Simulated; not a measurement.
# Er3I5, a composed functional: a self-consistent calculation at fixed positions

Program: an electronic-structure code (development build), plane waves with its own PAW datasets. The cell is a crystal's, with a point defect. It was generated, and needn't be a real material.

## Input

Lengths are in Å, energies in eV and positions fractional. Keys for the starting density, mixing and convergence are left out.

```yaml
crystal:
  lattice:
    - [-0.110972, 4.186763, -0.079076]
    - [9.095408, -2.349335, 0.007926]
    - [1.899754, 0.109659, -8.215709]
  atoms:
    - { symbol: Er, position: [0.64514, 0.27642, 0.926236] }
    - { symbol: Er, position: [0.341034, 0.724564, 0.06192] }
    - { symbol: Er, position: [0.993482, 0.004343, 0.200058] }
    - { symbol: I, position: [0.508704, 0.007709, 0.499418] }
    - { symbol: I, position: [0.189869, 0.34015, 0.180034] }
    - { symbol: I, position: [0.836766, 0.657935, 0.819095] }
    - { symbol: I, position: [0.171894, 0.338063, 0.647657] }
    - { symbol: I, position: [0.829141, 0.658395, 0.340168] }
kpoints:
  mp_grid: { grid: [5, 2, 3], shift: [0.5, 0.0, 0.5] }
magnetization:
  spin_polarized: false
scf:
  occupations: { method: methfessel_paxton, width: 0.1428 }
  lower_state_search: "off"
hamiltonian:
  pseudopotentials: { kind: paw }
  xc: { exchange: rpw86, correlation: pbe }
basis:
  ecutwfc: 420
```

## Result

- Free energy: -74296.1775 eV per cell, -9287.0222 eV per atom (its zero depends on the PAW datasets)
- Energy extrapolated to zero smearing: -74296.1482 eV per cell
- Valence electrons: 151
- k-points at the start of the run: 16
- Spin: not polarised

Electrons near each atom are the smooth valence density's integral over a sphere (radii in Å: Er 1.40, I 1.40). The spheres may overlap, only waves up to 11 Å⁻¹ are summed, and the values aren't ionic charges.

| Atom | Electrons |
|---|---|
| Er 1 | 19.94 |
| Er 2 | 19.96 |
| Er 3 | 19.95 |
| I 4 | 15.09 |
| I 5 | 15.17 |
| I 6 | 15.13 |
| I 7 | 15.12 |
| I 8 | 15.14 |

Long-wave Fourier components of the smooth valence density, as its integral over the cell times exp(-iG·r), in electrons:

| h k l | d, Å | Re | Im |
|---|---|---|---|
| 0 1 0 | 8.788 | -4.29 | -1.61 |
| 0 0 1 | 8.204 | 23.0 | -18.6 |
| 0 1 1 | 6.832 | 0.91 | -16.8 |
| 0 1 -1 | 5.409 | -24.9 | 19.7 |
| 0 2 0 | 4.394 | -24.6 | -2.42 |
| 0 2 1 | 4.308 | -39.2 | -17.3 |
| 1 -1 0 | 4.124 | 5.24 | -1.22 |
| 0 0 2 | 4.102 | -3.78 | -9.18 |
| 0 1 2 | 4.096 | -2.31 | -10.1 |
| 1 0 0 | 4.010 | 7.74 | -0.46 |
| 1 0 1 | 3.738 | -14.5 | -16.5 |
| 1 -1 -1 | 3.708 | -17.6 | 15.9 |
| 1 -1 1 | 3.662 | 6.04 | -18.6 |
| 0 2 -1 | 3.549 | -29.2 | 16.4 |

This state isn't known to be the ground state.
